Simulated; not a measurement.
# Au, PBE: a self-consistent calculation at fixed positions

Program: an electronic-structure code (development build), plane waves with its own PAW datasets. The cell is a known structure type with other elements put in, at an estimated volume. It was generated, and needn't be a real material.

## Input

Lengths are in Å, energies in eV and positions fractional. Keys for the starting density, mixing and convergence are left out.

```yaml
crystal:
  lattice:
    - [0.0, 2.062906, 2.062906]
    - [2.062906, 0.0, 2.062906]
    - [2.062906, 2.062906, 0.0]
  atoms:
    - { symbol: Au, position: [0.0, 0.0, 0.0] }
kpoints:
  mp_grid: { grid: [7, 7, 7], shift: [0.0, 0.0, 0.0] }
magnetization:
  spin_polarized: false
scf:
  occupations: { method: fermi_dirac, width: 0.0559 }
  lower_state_search: "off"
hamiltonian:
  pseudopotentials: { kind: paw }
  xc: pbe
basis:
  ecutwfc: 420
```

## Result

- Free energy: -13149.3764 eV per cell, -13149.3764 eV per atom (its zero depends on the PAW datasets)
- Energy extrapolated to zero smearing: -13149.3758 eV per cell
- Valence electrons: 19
- k-points at the start of the run: 20
- Spin: not polarised

Electrons near each atom are the smooth valence density's integral over a sphere (radii in Å: Au 1.40). The spheres may overlap, only waves up to 11 Å⁻¹ are summed, and the values aren't ionic charges.

| Atom | Electrons |
|---|---|
| Au 1 | 17.83 |

Long-wave Fourier components of the smooth valence density, as its integral over the cell times exp(-iG·r), in electrons:

| h k l | d, Å | Re | Im |
|---|---|---|---|
| 0 0 1 | 2.382 | 9.13 | 0.00 |
| 0 1 0 | 2.382 | 9.13 | 0.00 |
| 1 0 0 | 2.382 | 9.13 | 0.00 |
| 1 1 1 | 2.382 | 9.13 | 0.00 |
| 0 1 1 | 2.063 | 7.43 | 0.00 |
| 1 0 1 | 2.063 | 7.43 | 0.00 |
| 1 1 0 | 2.063 | 7.43 | 0.00 |
| 0 1 -1 | 1.459 | 3.50 | 0.00 |
| 1 0 -1 | 1.459 | 3.50 | 0.00 |
| 1 1 2 | 1.459 | 3.50 | 0.00 |
| 1 2 1 | 1.459 | 3.50 | 0.00 |
| 1 -1 0 | 1.459 | 3.50 | 0.00 |
| 2 1 1 | 1.459 | 3.50 | 0.00 |
| 0 1 2 | 1.244 | 1.99 | 0.00 |

This state isn't known to be the ground state.
